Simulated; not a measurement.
# ScSe, HSE06: a self-consistent calculation at fixed positions

Program: an electronic-structure code (development build), plane waves with its own PAW datasets. The cell is a known structure type with other elements put in, then strained and with its atoms displaced. It was generated, and needn't be a real material.

## Input

Lengths are in Å, energies in eV and positions fractional. Keys for the starting density, mixing and convergence are left out.

```yaml
crystal:
  lattice:
    - [0.001141, 2.750718, 2.75223]
    - [2.72515, 0.00921, 2.744161]
    - [2.731284, 2.748784, 0.003076]
  atoms:
    - { symbol: Sc, position: [0.05988, 0.999335, 0.057852] }
    - { symbol: Se, position: [0.500696, 0.450748, 0.481441] }
kpoints:
  mp_grid: { grid: [3, 3, 3], shift: [0, 0, 0] }
magnetization:
  spin_polarized: false
scf:
  occupations: { method: fermi_dirac }
hamiltonian:
  pseudopotentials: { kind: paw }
  xc: hse06
basis:
  ecutwfc: 420
```

## Result

The hybrid ran on the mesh above. Its free energy and density were then corrected to a 6×6×6 mesh, by adding the change that a PBE run showed between the two meshes.

- Free energy: -7608.9422 eV per cell, -3804.4711 eV per atom (its zero depends on the PAW datasets)
- Valence electrons: 27
- k-points at the start of the run: 14
- Spin: not polarised

Electrons near each atom are the smooth valence density's integral over a sphere (radii in Å: Sc 1.40, Se 1.40). The spheres may overlap, only waves up to 11 Å⁻¹ are summed, and the values aren't ionic charges.

| Atom | Electrons |
|---|---|
| Sc 1 | 9.75 |
| Se 2 | 15.41 |

Long-wave Fourier components of the smooth valence density, as the integral over the cell of the density times exp(-iG·r), in electrons:

| h k l | d, Å | Re | Im |
|---|---|---|---|
| 1 1 1 | 3.169 | -5.43 | -9.16 |
| 1 0 0 | 3.167 | -5.23 | -2.41 |
| 0 0 1 | 3.164 | -5.11 | -3.71 |
| 0 1 0 | 3.155 | -4.22 | -3.45 |
| 1 1 0 | 2.747 | 15.2 | 0.93 |
| 1 0 1 | 2.745 | 14.4 | -2.79 |
| 0 1 1 | 2.728 | 14.7 | 2.15 |
| 2 1 1 | 1.946 | 8.66 | -0.45 |
| 0 1 -1 | 1.938 | 11.0 | 2.83 |
| 1 1 2 | 1.938 | 8.25 | 0.40 |
| 1 0 -1 | 1.937 | 11.3 | -0.96 |
| 1 2 1 | 1.934 | 8.50 | 2.42 |
| 1 -1 0 | 1.932 | 10.7 | -3.73 |
| 2 1 0 | 1.657 | -3.79 | -3.90 |

This state isn't known to be the ground state.
